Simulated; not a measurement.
# F6ZrV, a composed functional: a self-consistent calculation at fixed positions

Program: an electronic-structure code (development build), plane waves with its own PAW datasets. The cell is strained, with displaced atoms. It was generated, and needn't be a real material.

## Input

Lengths are in Å, energies in eV and positions fractional. Keys for the starting density, mixing and convergence are left out.

```yaml
crystal:
  lattice:
    - [-0.024152, 4.163657, 4.166352]
    - [4.138792, -0.006668, 4.148867]
    - [4.136913, 4.144293, -0.004789]
  atoms:
    - { symbol: F, position: [0.242077, 0.761371, 0.255141] }
    - { symbol: F, position: [0.249727, 0.762892, 0.748072] }
    - { symbol: F, position: [0.762131, 0.234027, 0.760786] }
    - { symbol: F, position: [0.740404, 0.251869, 0.232279] }
    - { symbol: F, position: [0.25123, 0.264955, 0.729265] }
    - { symbol: F, position: [0.749834, 0.746134, 0.254108] }
    - { symbol: Zr, position: [0.997183, 0.026946, 0.992982] }
    - { symbol: V, position: [0.482532, 0.496089, 0.503967] }
kpoints:
  mp_grid: { grid: [4, 4, 4], shift: [0.0, 0.5, 0.5] }
magnetization:
  spin_polarized: false
scf:
  occupations: { method: methfessel_paxton, width: 0.0255 }
  lower_state_search: "off"
hamiltonian:
  pseudopotentials: { kind: paw }
  xc: { exchange: r2scan, correlation: pbe }
basis:
  ecutwfc: 500
```

## Result

- Free energy: -11978.3962 eV per cell, -1497.2995 eV per atom (its zero depends on the PAW datasets)
- Energy extrapolated to zero smearing: -11978.3961 eV per cell
- Valence electrons: 67
- k-points at the start of the run: 32
- Spin: not polarised

Electrons near each atom are the smooth valence density's integral over a sphere (radii in Å: F 0.96, Zr 1.40, V 1.40). The spheres may overlap, only waves up to 11 Å⁻¹ are summed, and the values aren't ionic charges.

| Atom | Electrons |
|---|---|
| F 1 | 6.78 |
| F 2 | 6.76 |
| F 3 | 6.80 |
| F 4 | 6.81 |
| F 5 | 6.81 |
| F 6 | 6.75 |
| Zr 7 | 10.28 |
| V 8 | 12.08 |

Long-wave Fourier components of the smooth valence density, as its integral over the cell times exp(-iG·r), in electrons:

| h k l | d, Å | Re | Im |
|---|---|---|---|
| 1 0 0 | 4.822 | -1.59 | -1.01 |
| 0 1 0 | 4.795 | -1.39 | -1.49 |
| 0 0 1 | 4.792 | -2.19 | 0.56 |
| 1 1 1 | 4.785 | -0.43 | -1.84 |
| 1 1 0 | 4.160 | 29.8 | 0.48 |
| 1 0 1 | 4.157 | 29.8 | 3.88 |
| 0 1 1 | 4.150 | 29.9 | -1.37 |
| 1 -1 0 | 2.946 | 2.95 | 1.59 |
| 1 0 -1 | 2.946 | 2.79 | 2.31 |
| 2 1 1 | 2.945 | 2.51 | 2.68 |
| 0 1 -1 | 2.936 | 2.97 | -1.75 |
| 1 2 1 | 2.930 | 2.74 | -0.60 |
| 1 1 2 | 2.928 | 2.95 | 0.97 |
| 2 1 0 | 2.515 | -2.19 | -2.45 |

This state isn't known to be the ground state.
